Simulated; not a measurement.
# Cd2Se4Sn, PBE: a self-consistent calculation at fixed positions

Program: an electronic-structure code (development build), plane waves with its own PAW datasets. The cell is a known structure type with other elements put in, then strained and with its atoms displaced. It was generated, and needn't be a real material.

## Input

Lengths are in Å, energies in eV and positions fractional. Keys for the starting density, mixing and convergence are left out.

```yaml
crystal:
  lattice:
    - [-0.153844, 5.803614, -0.053013]
    - [5.762752, -0.153844, 0.053113]
    - [2.751327, 2.877913, -5.771003]
  atoms:
    - { symbol: Cd, position: [0.508985, 0.515398, 0.990645], spin: 0.1429 }
    - { symbol: Cd, position: [0.250992, 0.781814, 0.473376], spin: 0.1429 }
    - { symbol: Se, position: [0.904345, 0.316914, 0.767728], spin: 0.1429 }
    - { symbol: Se, position: [0.712441, 0.679697, 0.203305], spin: 0.1429 }
    - { symbol: Se, position: [0.366763, 0.900451, 0.79013], spin: 0.1429 }
    - { symbol: Se, position: [0.08447, 0.096176, 0.229815], spin: 0.1429 }
    - { symbol: Sn, position: [0.785667, 0.293391, 0.475842], spin: 0.1429 }
kpoints:
  mp_grid: { grid: [4, 4, 3], shift: [0.0, 0.0, 0.5] }
magnetization:
  spin_polarized: true
scf:
  occupations: { method: fermi_dirac, width: 0.0485 }
hamiltonian:
  pseudopotentials: { kind: paw }
  xc: pbe
basis:
  ecutwfc: 420
total_charge: 1.0
```

## Result

- Free energy: -44419.7498 eV per cell, -6345.6785 eV per atom (its zero depends on the PAW datasets)
- Energy extrapolated to zero smearing: -44419.7298 eV per cell
- Valence electrons: 117
- k-points at the start of the run: 26
- Spin: collinear, with every site's spin moment under 0.01 μB

Electrons near each atom are the smooth valence density's integral over a sphere (radii in Å: Cd 1.40, Se 1.40, Sn 1.40). The spheres may overlap, only waves up to 11 Å⁻¹ are summed, and the values aren't ionic charges.

| Atom | Electrons |
|---|---|
| Cd 1 | 18.70 |
| Cd 2 | 18.63 |
| Se 3 | 14.93 |
| Se 4 | 14.88 |
| Se 5 | 14.86 |
| Se 6 | 14.92 |
| Sn 7 | 12.28 |

Long-wave Fourier components of the smooth valence density, as its integral over the cell times exp(-iG·r), in electrons:

| h k l | d, Å | Re | Im |
|---|---|---|---|
| 0 0 1 | 5.770 | -0.27 | -3.37 |
| 1 0 1 | 5.217 | -13.1 | 0.67 |
| 0 1 0 | 5.188 | -5.62 | 7.79 |
| 1 0 0 | 5.144 | -3.88 | -1.29 |
| 0 1 1 | 5.115 | -5.56 | -2.53 |
| 1 -1 0 | 4.197 | -7.89 | -0.59 |
| 1 1 1 | 3.981 | -6.00 | -0.73 |
| 1 -1 1 | 3.436 | 32.6 | -36.0 |
| 1 -1 -1 | 3.353 | 43.4 | 41.9 |
| 1 1 0 | 3.277 | 32.2 | -49.5 |
| 1 1 2 | 3.276 | 40.0 | 40.3 |
| 1 0 2 | 3.231 | -12.6 | -10.8 |
| 0 1 -1 | 3.225 | -21.1 | -0.21 |
| 1 0 -1 | 3.179 | -21.5 | 13.7 |

This state isn't known to be the ground state.
